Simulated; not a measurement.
# CrRb2F6, PBE: a self-consistent calculation at fixed positions

Program: an electronic-structure code (development build), plane waves with its own PAW datasets. The cell is a slab in vacuum. It was generated, and needn't be a real material.

## Input

Lengths are in Å, energies in eV and positions fractional. Keys for the starting density, mixing and convergence are left out.

```yaml
crystal:
  lattice:
    - [5.990195, 0.0, 0.0]
    - [-3.148193, -5.237915, 0.0]
    - [0.0, 0.0, 20.63357925]
  atoms:
    - { symbol: Cr, position: [0.663917, 0.2618, 0.58805014] }
    - { symbol: Rb, position: [0.706006, 0.295654, 0.41834507] }
    - { symbol: Rb, position: [0.020225, 0.957566, 0.53196649] }
    - { symbol: F, position: [0.151247, 0.850735, 0.41315491] }
    - { symbol: F, position: [0.147533, 0.197877, 0.41285364] }
    - { symbol: F, position: [0.56578, 0.416021, 0.54732822] }
    - { symbol: F, position: [0.558369, 0.043006, 0.540127] }
    - { symbol: F, position: [0.941204, 0.404987, 0.54387163] }
    - { symbol: F, position: [0.757225, 0.863471, 0.41194986] }
kpoints:
  mp_grid: { grid: [4, 4, 1], shift: [0.0, 0.5, 0.0] }
magnetization:
  spin_polarized: false
scf:
  occupations: { method: cold, width: 0.0711 }
  lower_state_search: "off"
hamiltonian:
  pseudopotentials: { kind: paw }
  xc: pbe
efield:
  axis: 3
  dipole_correction: true
basis:
  ecutwfc: 420
```

## Result

- Free energy: -14756.1780 eV per cell, -1639.5753 eV per atom (its zero depends on the PAW datasets)
- Energy extrapolated to zero smearing: -14756.1633 eV per cell
- Valence electrons: 74
- k-points at the start of the run: 8
- Spin: not polarised

Electrons near each atom are the smooth valence density's integral over a sphere (radii in Å: Cr 1.40, Rb 1.40, F 0.96). The spheres may overlap, only waves up to 11 Å⁻¹ are summed, and the values aren't ionic charges.

| Atom | Electrons |
|---|---|
| Cr 1 | 16.90 |
| Rb 2 | 7.45 |
| Rb 3 | 7.46 |
| F 4 | 6.50 |
| F 5 | 6.48 |
| F 6 | 6.85 |
| F 7 | 6.95 |
| F 8 | 6.77 |
| F 9 | 6.50 |

Long-wave Fourier components of the smooth valence density, as the integral over the cell of the density times exp(-iG·r), in electrons:

| h k l | d, Å | Re | Im |
|---|---|---|---|
| 0 0 1 | 20.634 | -66.0 | -0.75 |
| 0 0 2 | 10.317 | 44.8 | -0.06 |
| 0 0 3 | 6.878 | -17.3 | 3.49 |
| 1 -1 0 | 5.265 | -8.81 | -16.1 |
| 0 1 0 | 5.238 | 9.15 | -20.9 |
| 0 0 4 | 5.158 | -8.12 | -9.45 |
| 1 0 0 | 5.134 | 0.72 | 18.7 |
| 1 -1 1 | 5.102 | 11.1 | 5.98 |
| 1 -1 -1 | 5.102 | 4.49 | 22.6 |
| 0 1 1 | 5.077 | -0.66 | 13.3 |
| 0 1 -1 | 5.077 | -15.4 | 23.7 |
| 1 0 1 | 4.982 | -6.87 | -23.3 |
| 1 0 -1 | 4.982 | 5.31 | -9.74 |
| 1 -1 2 | 4.690 | -10.9 | 4.56 |

This state isn't known to be the ground state. Spin polarisation was switched off, and a magnetic state may lie much lower.
